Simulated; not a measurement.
# BaDy2CoO5, r2SCAN +U: a self-consistent calculation at fixed positions

Program: an electronic-structure code (development build), plane waves with its own PAW datasets. The cell matches entry 2002135 of the Crystallography Open Database, at 1.019 times its volume per atom.

## Input

Lengths are in Å, energies in eV and positions fractional. Keys for the starting density, mixing and convergence are left out.

```yaml
crystal:
  lattice:
    - [0.0, 5.833935, 0.0]
    - [3.778273, 0.0, 0.0]
    - [1.889137, 2.916968, -5.792681]
  atoms:
    - { symbol: Ba, position: [0.0, 0.0, 0.0] }
    - { symbol: Dy, position: [0.7036, 0.2036, 0.5928], spin: 5.0 }
    - { symbol: Dy, position: [0.2964, 0.7964, 0.4072], spin: 5.0 }
    - { symbol: Co, position: [0.5, 0.5, 0.0], spin: 3.0 }
    - { symbol: O, position: [0.5, 0.0, 0.0] }
    - { symbol: O, position: [0.109, 0.351, 0.298] }
    - { symbol: O, position: [0.593, 0.351, 0.298] }
    - { symbol: O, position: [0.891, 0.649, 0.702] }
    - { symbol: O, position: [0.407, 0.649, 0.702] }
kpoints:
  mp_grid: { grid: [4, 5, 3], shift: [0.0, 0.0, 0.0] }
magnetization:
  spin_polarized: true
  magnetic_field: 3.03
scf:
  occupations: { method: fermi_dirac }
hamiltonian:
  pseudopotentials: { kind: paw }
  xc: r2scan
  hubbard:
    projectors: all-electron-ortho-atomic
    sites:
      - { species: Co, l: d, u_eff: 5.72 }
      - { species: Dy, l: f, u_eff: 5.78 }
basis:
  ecutwfc: 500
```

## Result

- Free energy: -35187.6011 eV per cell, -3909.7335 eV per atom (its zero depends on the PAW datasets)
- Energy extrapolated to zero smearing: -35187.6011 eV per cell
- Valence electrons: 97
- k-points at the start of the run: 31
- Spin: collinear
- Total spin moment of the cell: about 13.0 μB

Electrons near each atom are the smooth valence density's integral over a sphere (radii in Å: Ba 1.40, Dy 1.40, Co 1.39, O 0.95). The spheres may overlap, only waves up to 11 Å⁻¹ are summed, and the values aren't ionic charges. The spin moments are the program's own, from other spheres that don't overlap.

| Atom | Electrons | Spin moment, μB |
|---|---|---|
| Ba 1 | 7.34 | 0.00 |
| Dy 2 | 17.80 | 4.95 |
| Dy 3 | 17.80 | 4.95 |
| Co 4 | 16.81 | 2.54 |
| O 5 | 5.86 | 0.05 |
| O 6 | 5.71 | 0.01 |
| O 7 | 5.71 | 0.01 |
| O 8 | 5.71 | 0.01 |
| O 9 | 5.71 | 0.01 |

Long-wave Fourier components of the smooth valence density, as the integral over the cell of the density times exp(-iG·r), in electrons:

| h k l | d, Å | Re | Im |
|---|---|---|---|
| 0 0 1 | 5.793 | -7.07 | 0.00 |
| 1 0 1 | 5.211 | -24.2 | 0.00 |
| 1 0 0 | 5.211 | -24.2 | 0.00 |
| 0 1 0 | 3.592 | -7.82 | 0.00 |
| 0 1 1 | 3.592 | -7.82 | 0.00 |
| 1 0 2 | 3.220 | 7.36 | 0.00 |
| 1 0 -1 | 3.220 | 7.36 | 0.00 |
| 1 -1 0 | 3.171 | -13.4 | 0.00 |
| 1 1 1 | 3.171 | -13.4 | 0.00 |
| 2 0 1 | 2.917 | 26.5 | 0.00 |
| 0 0 2 | 2.896 | 14.7 | 0.00 |
| 1 1 0 | 2.782 | 30.2 | 0.00 |
| 1 1 2 | 2.782 | 30.1 | 0.00 |
| 1 -1 1 | 2.782 | 30.2 | 0.00 |

This state isn't known to be the ground state. An open f shell has many self-consistent states, and a run often ends in a higher one.
